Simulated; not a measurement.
# Eu2Bi2Pb2, PBE: a self-consistent calculation at fixed positions

Program: an electronic-structure code (development build), plane waves with its own PAW datasets. The cell is a known structure type with other elements put in, then strained and with its atoms displaced. It was generated, and needn't be a real material.

## Input

Lengths are in Å, energies in eV and positions fractional. Keys for the starting density, mixing and convergence are left out.

```yaml
crystal:
  lattice:
    - [-2.578308, 4.267695, 4.447614]
    - [5.010752, -0.096857, 0.005432]
    - [2.42314, 4.251774, -4.523312]
  atoms:
    - { symbol: Eu, position: [0.220273, 0.657527, 0.820081] }
    - { symbol: Eu, position: [0.625668, 0.679309, 0.395723] }
    - { symbol: Bi, position: [0.240732, 0.04667, 0.201306] }
    - { symbol: Bi, position: [0.736082, 0.023963, 0.810385] }
    - { symbol: Pb, position: [0.645408, 0.309856, 0.994063] }
    - { symbol: Pb, position: [0.016222, 0.355809, 0.344315] }
kpoints:
  mp_grid: { grid: [3, 4, 3], shift: [0.5, 0.0, 0.5] }
magnetization:
  spin_polarized: true
scf:
  occupations: { method: fermi_dirac }
hamiltonian:
  pseudopotentials: { kind: paw }
  xc: pbe
basis:
  ecutwfc: 420
```

## Result

- Free energy: -66139.1901 eV per cell, -11023.1984 eV per atom (its zero depends on the PAW datasets)
- Energy extrapolated to zero smearing: -66139.1077 eV per cell
- Valence electrons: 92
- k-points at the start of the run: 19
- Spin: collinear
- Total spin moment of the cell: about 14.1 μB

Electrons near each atom are the smooth valence density's integral over a sphere (radii in Å: Eu 1.40, Bi 1.40, Pb 1.40). The spheres may overlap, only waves up to 11 Å⁻¹ are summed, and the values aren't ionic charges. The spin moments are the program's own, from other spheres that don't overlap.

| Atom | Electrons | Spin moment, μB |
|---|---|---|
| Eu 1 | 14.79 | 6.83 |
| Eu 2 | 14.78 | 6.87 |
| Bi 3 | 12.97 | -0.03 |
| Bi 4 | 13.10 | -0.02 |
| Pb 5 | 12.35 | -0.01 |
| Pb 6 | 12.12 | 0.00 |

Long-wave Fourier components of the smooth valence density, as its integral over the cell times exp(-iG·r), in electrons:

| h k l | d, Å | Re | Im |
|---|---|---|---|
| 0 0 1 | 6.233 | 8.44 | -5.44 |
| 1 0 0 | 6.123 | -3.29 | 4.17 |
| 1 0 -1 | 4.488 | 1.00 | -0.33 |
| 1 -1 0 | 4.389 | -9.22 | 9.29 |
| 0 1 0 | 4.376 | -1.10 | -0.46 |
| 1 -1 -1 | 4.370 | -2.33 | 5.37 |
| 1 0 1 | 4.257 | -8.69 | -5.50 |
| 0 1 1 | 4.248 | -2.12 | -8.69 |
| 0 1 -1 | 3.155 | 14.4 | -10.3 |
| 2 -1 -1 | 3.121 | 13.7 | -14.8 |
| 1 -1 1 | 3.117 | -23.5 | -26.0 |
| 0 0 2 | 3.116 | -11.6 | 26.2 |
| 1 -1 -2 | 3.096 | 26.6 | -5.17 |
| 2 -1 0 | 3.087 | -17.8 | 16.1 |

This state isn't known to be the ground state.
